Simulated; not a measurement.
# Sb2Te2Se, PBE: a self-consistent calculation at fixed positions

Program: an electronic-structure code (development build), plane waves with its own PAW datasets. The cell is strained, with displaced atoms. It was generated, and needn't be a real material.

## Input

Lengths are in Å, energies in eV and positions fractional. Keys for the starting density, mixing and convergence are left out.

```yaml
crystal:
  lattice:
    - [2.079932, 3.760784, 0.039462]
    - [-1.866038, 3.637293, 0.053196]
    - [-0.104021, -2.338557, 10.283277]
  atoms:
    - { symbol: Sb, position: [0.44281, 0.378785, 0.197637] }
    - { symbol: Sb, position: [0.580528, 0.592758, 0.818341] }
    - { symbol: Te, position: [0.788924, 0.826319, 0.338913] }
    - { symbol: Te, position: [0.214362, 0.199914, 0.660181] }
    - { symbol: Se, position: [0.93396, 0.980161, 0.005109] }
kpoints:
  mp_grid: { grid: [5, 5, 2], shift: [0.0, 0.5, 0.5] }
magnetization:
  spin_polarized: false
scf:
  occupations: { method: fermi_dirac }
  lower_state_search: "off"
hamiltonian:
  pseudopotentials: { kind: paw }
  xc: pbe
basis:
  ecutwfc: 420
```

## Result

- Free energy: -32397.3431 eV per cell, -6479.4686 eV per atom (its zero depends on the PAW datasets)
- Energy extrapolated to zero smearing: -32397.3229 eV per cell
- Valence electrons: 78
- k-points at the start of the run: 25
- Spin: not polarised

Electrons near each atom are the smooth valence density's integral over a sphere (radii in Å: Sb 1.40, Te 1.40, Se 1.40). The spheres may overlap, only waves up to 11 Å⁻¹ are summed, and the values aren't ionic charges.

| Atom | Electrons |
|---|---|
| Sb 1 | 13.15 |
| Sb 2 | 12.97 |
| Te 3 | 14.26 |
| Te 4 | 14.13 |
| Se 5 | 14.94 |

Long-wave Fourier components of the smooth valence density, as the integral over the cell of the density times exp(-iG·r), in electrons:

| h k l | d, Å | Re | Im |
|---|---|---|---|
| 0 0 1 | 10.312 | 9.75 | -1.07 |
| 0 0 2 | 5.156 | -14.8 | 0.79 |
| 1 1 -1 | 3.656 | -4.76 | 5.85 |
| 1 1 0 | 3.613 | 2.02 | 8.01 |
| 1 0 0 | 3.546 | -2.13 | 6.10 |
| 1 0 -1 | 3.472 | -8.21 | 5.35 |
| 0 0 3 | 3.437 | 15.0 | 1.71 |
| 0 1 0 | 3.379 | 4.47 | -0.53 |
| 0 1 -1 | 3.301 | -3.23 | 4.25 |
| 1 1 -2 | 3.300 | 9.58 | 2.71 |
| 1 0 1 | 3.246 | 11.1 | 5.84 |
| 1 1 1 | 3.207 | 46.8 | 3.23 |
| 0 1 1 | 3.128 | 6.46 | -0.48 |
| 1 0 -2 | 3.083 | 41.8 | 5.37 |

This state isn't known to be the ground state.
